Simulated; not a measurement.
# Au2UIn, r2SCAN: a self-consistent calculation at fixed positions

Program: an electronic-structure code (development build), plane waves with its own PAW datasets. The cell matches entry 1510434 of the Crystallography Open Database, at 1.048 times its volume per atom.

## Input

Lengths are in Å, energies in eV and positions fractional. Keys for the starting density, mixing and convergence are left out.

```yaml
crystal:
  lattice:
    - [0.0, 3.539659, 3.539659]
    - [3.539659, 0.0, 3.539659]
    - [3.539659, 3.539659, 0.0]
  atoms:
    - { symbol: Au, position: [0.25, 0.25, 0.25] }
    - { symbol: Au, position: [0.75, 0.75, 0.75] }
    - { symbol: U, position: [0.5, 0.5, 0.5] }
    - { symbol: In, position: [0.0, 0.0, 0.0] }
kpoints:
  mp_grid: { grid: [5, 5, 5], shift: [0.0, 0.0, 0.0] }
magnetization:
  spin_polarized: false
scf:
  occupations: { method: gaussian, width: 0.0138 }
  lower_state_search: standard
hamiltonian:
  pseudopotentials: { kind: paw }
  xc: r2scan
basis:
  ecutwfc: 500
```

## Result

- Free energy: -46038.6051 eV per cell, -11509.6513 eV per atom (its zero depends on the PAW datasets)
- Energy extrapolated to zero smearing: -46038.6043 eV per cell
- Valence electrons: 65
- k-points at the start of the run: 10
- Spin: not polarised

Electrons near each atom are the smooth valence density's integral over a sphere (radii in Å: Au 1.40, U 1.40, In 1.40). The spheres may overlap, only waves up to 11 Å⁻¹ are summed, and the values aren't ionic charges.

| Atom | Electrons |
|---|---|
| Au 1 | 17.94 |
| Au 2 | 17.94 |
| U 3 | 10.78 |
| In 4 | 11.45 |

Long-wave Fourier components of the smooth valence density, as the integral over the cell of the density times exp(-iG·r), in electrons:

| h k l | d, Å | Re | Im |
|---|---|---|---|
| 0 0 1 | 4.087 | 1.35 | 0.00 |
| 0 1 0 | 4.087 | 1.35 | 0.00 |
| 1 0 0 | 4.087 | 1.35 | 0.00 |
| 1 1 1 | 4.087 | 1.35 | 0.00 |
| 0 1 1 | 3.540 | -11.2 | 0.00 |
| 1 0 1 | 3.540 | -11.2 | 0.00 |
| 1 1 0 | 3.540 | -11.2 | 0.00 |
| 0 1 -1 | 2.503 | 29.5 | 0.00 |
| 1 0 -1 | 2.503 | 29.5 | 0.00 |
| 1 1 2 | 2.503 | 29.5 | 0.00 |
| 1 2 1 | 2.503 | 29.5 | 0.00 |
| 1 -1 0 | 2.503 | 29.5 | 0.00 |
| 2 1 1 | 2.503 | 29.5 | 0.00 |
| 0 1 2 | 2.135 | 2.67 | 0.00 |

This state isn't known to be the ground state.
